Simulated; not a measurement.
# Y4Ir8, PBE: a self-consistent calculation at fixed positions

Program: an electronic-structure code (development build), plane waves with its own PAW datasets. The cell matches entry 2310885 of the Crystallography Open Database, at 0.995 times its volume per atom.

## Input

Lengths are in Å, energies in eV and positions fractional. Keys for the starting density, mixing and convergence are left out.

```yaml
crystal:
  lattice:
    - [0.0, 3.74413028, 3.74413028]
    - [7.48826057, 0.0, 7.48826057]
    - [3.74413028, 3.74413028, 0.0]
  atoms:
    - { symbol: "Y", position: [0.0, 0.0, 0.0] }
    - { symbol: "Y", position: [0.0, 0.5, 0.0] }
    - { symbol: "Y", position: [0.25, 0.125, 0.25] }
    - { symbol: "Y", position: [0.25, 0.625, 0.25] }
    - { symbol: Ir, position: [0.625, 0.3125, 0.625] }
    - { symbol: Ir, position: [0.625, 0.8125, 0.625] }
    - { symbol: Ir, position: [0.125, 0.3125, 0.625] }
    - { symbol: Ir, position: [0.125, 0.8125, 0.625] }
    - { symbol: Ir, position: [0.625, 0.3125, 0.125] }
    - { symbol: Ir, position: [0.625, 0.8125, 0.125] }
    - { symbol: Ir, position: [0.625, 0.0625, 0.625] }
    - { symbol: Ir, position: [0.625, 0.5625, 0.625] }
kpoints:
  mp_grid: { grid: [4, 2, 4], shift: [0.0, 0.0, 0.0] }
magnetization:
  spin_polarized: false
scf:
  occupations: { method: fermi_dirac }
hamiltonian:
  pseudopotentials: { kind: paw }
  xc: pbe
basis:
  ecutwfc: 420
```

## Result

- Free energy: -110886.6846 eV per cell, -9240.5571 eV per atom (its zero depends on the PAW datasets)
- Energy extrapolated to zero smearing: -110886.5507 eV per cell
- Valence electrons: 180
- k-points at the start of the run: 8
- Spin: not polarised

Electrons near each atom are the smooth valence density's integral over a sphere (radii in Å: Y 1.40, Ir 1.40). The spheres may overlap, only waves up to 11 Å⁻¹ are summed, and the values aren't ionic charges.

| Atom | Electrons |
|---|---|
| Y 1 | 9.01 |
| Y 2 | 9.01 |
| Y 3 | 9.01 |
| Y 4 | 9.01 |
| Ir 5 | 16.21 |
| Ir 6 | 16.21 |
| Ir 7 | 16.21 |
| Ir 8 | 16.21 |
| Ir 9 | 16.21 |
| Ir 10 | 16.21 |
| Ir 11 | 16.21 |
| Ir 12 | 16.21 |

Long-wave Fourier components of the smooth valence density, as its integral over the cell times exp(-iG·r), in electrons:

| h k l | d, Å | Re | Im |
|---|---|---|---|
| 0 2 0 | 4.323 | -22.0 | 22.0 |
| 0 0 1 | 4.323 | -22.0 | 22.0 |
| 1 0 0 | 4.323 | -22.0 | 22.0 |
| 1 2 1 | 4.323 | -22.0 | -22.0 |
| 0 2 -1 | 2.647 | 17.6 | 0.00 |
| 1 4 1 | 2.647 | 17.6 | 0.00 |
| 1 -2 0 | 2.647 | 17.6 | 0.00 |
| 1 0 -1 | 2.647 | 17.6 | 0.00 |
| 1 2 2 | 2.647 | 17.6 | 0.00 |
| 2 2 1 | 2.647 | 17.6 | 0.00 |
| 0 4 1 | 2.258 | 26.9 | 26.9 |
| 1 -2 1 | 2.258 | 26.9 | -26.9 |
| 1 4 0 | 2.258 | 26.9 | 26.9 |
| 2 0 1 | 2.258 | 26.9 | 26.9 |

This state isn't known to be the ground state.
